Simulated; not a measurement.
# Sn8Lu8Ag7, r2SCAN: a self-consistent calculation at fixed positions

Program: an electronic-structure code (development build), plane waves with its own PAW datasets. The cell is a crystal's, with a point defect. It was generated, and needn't be a real material.

## Input

Lengths are in Å, energies in eV and positions fractional. Keys for the starting density, mixing and convergence are left out.

```yaml
crystal:
  lattice:
    - [7.143881, 4.148483, -0.011716]
    - [-4.831261, 8.415913, 0.04981]
    - [4.751186, -0.00136, 7.409994]
  atoms:
    - { symbol: Sn, position: [0.036967, 0.318598, 0.273733] }
    - { symbol: Sn, position: [0.027458, 0.826046, 0.267778] }
    - { symbol: Sn, position: [0.545661, 0.063055, 0.270954] }
    - { symbol: Sn, position: [0.526977, 0.552761, 0.296005] }
    - { symbol: Sn, position: [0.432443, 0.451738, 0.808015] }
    - { symbol: Sn, position: [0.400929, 0.963935, 0.812286] }
    - { symbol: Sn, position: [0.945012, 0.206881, 0.7773] }
    - { symbol: Sn, position: [0.971561, 0.687144, 0.766685] }
    - { symbol: Lu, position: [0.010636, 0.982904, 0.991629] }
    - { symbol: Lu, position: [0.021633, 0.487714, 0.003517] }
    - { symbol: Lu, position: [0.505693, 0.243926, 0.990191] }
    - { symbol: Lu, position: [0.51259, 0.737983, 0.978705] }
    - { symbol: Lu, position: [0.255945, 0.367279, 0.518536] }
    - { symbol: Lu, position: [0.26027, 0.860388, 0.509483] }
    - { symbol: Lu, position: [0.732648, 0.139196, 0.489129] }
    - { symbol: Lu, position: [0.737099, 0.623589, 0.494442] }
    - { symbol: Ag, position: [0.293429, 0.157013, 0.701543] }
    - { symbol: Ag, position: [0.305902, 0.670494, 0.685906] }
    - { symbol: Ag, position: [0.849618, 0.431499, 0.703789] }
    - { symbol: Ag, position: [0.819932, 0.930085, 0.67247] }
    - { symbol: Ag, position: [0.23858, 0.047603, 0.201939] }
    - { symbol: Ag, position: [0.241458, 0.539658, 0.16164] }
    - { symbol: Ag, position: [0.743416, 0.7687, 0.146537] }
kpoints:
  mp_grid: { grid: [3, 2, 3], shift: [0.0, 0.5, 0.0] }
magnetization:
  spin_polarized: false
scf:
  occupations: { method: fermi_dirac }
  lower_state_search: "off"
hamiltonian:
  pseudopotentials: { kind: paw }
  xc: r2scan
basis:
  ecutwfc: 500
```

## Result

- Free energy: -219495.0621 eV per cell, -9543.2636 eV per atom (its zero depends on the PAW datasets)
- Energy extrapolated to zero smearing: -219494.9689 eV per cell
- Valence electrons: 445
- k-points at the start of the run: 9
- Spin: not polarised

Electrons near each atom are the smooth valence density's integral over a sphere (radii in Å: Sn 1.40, Lu 1.40, Ag 1.40). The spheres may overlap, only waves up to 11 Å⁻¹ are summed, and the values aren't ionic charges.

| Atom | Electrons |
|---|---|
| Sn 1 | 12.29 |
| Sn 2 | 12.28 |
| Sn 3 | 12.30 |
| Sn 4 | 12.32 |
| Sn 5 | 12.42 |
| Sn 6 | 12.42 |
| Sn 7 | 12.38 |
| Sn 8 | 12.44 |
| Lu 9 | 22.76 |
| Lu 10 | 22.77 |
| Lu 11 | 22.69 |
| Lu 12 | 22.70 |
| Lu 13 | 22.73 |
| Lu 14 | 22.71 |
| Lu 15 | 22.68 |
| Lu 16 | 22.68 |
| Ag 17 | 18.22 |
| Ag 18 | 18.27 |
| Ag 19 | 18.16 |
| Ag 20 | 18.03 |
| Ag 21 | 18.13 |
| Ag 22 | 18.22 |
| Ag 23 | 18.14 |

Long-wave Fourier components of the smooth valence density, as the integral over the cell of the density times exp(-iG·r), in electrons:

| h k l | d, Å | Re | Im |
|---|---|---|---|
| 0 1 0 | 9.252 | -1.32 | 15.2 |
| 0 0 1 | 7.428 | 3.97 | 25.2 |
| 1 0 0 | 7.229 | 4.34 | -28.3 |
| 1 0 1 | 7.211 | -0.38 | -5.36 |
| 0 1 -1 | 6.896 | -12.7 | 13.0 |
| 1 1 0 | 6.163 | -16.4 | 1.60 |
| 1 -1 1 | 6.128 | 12.4 | -15.1 |
| 1 1 1 | 5.330 | -5.91 | 16.6 |
| 1 -1 0 | 5.322 | 13.5 | 3.11 |
| 0 1 1 | 5.091 | 9.33 | 3.37 |
| 0 2 0 | 4.626 | 12.3 | -13.3 |
| 0 2 -1 | 4.598 | 18.7 | 14.7 |
| 1 1 -1 | 4.315 | -17.7 | -6.24 |
| 1 -1 2 | 4.296 | 9.04 | -3.91 |

This state isn't known to be the ground state.
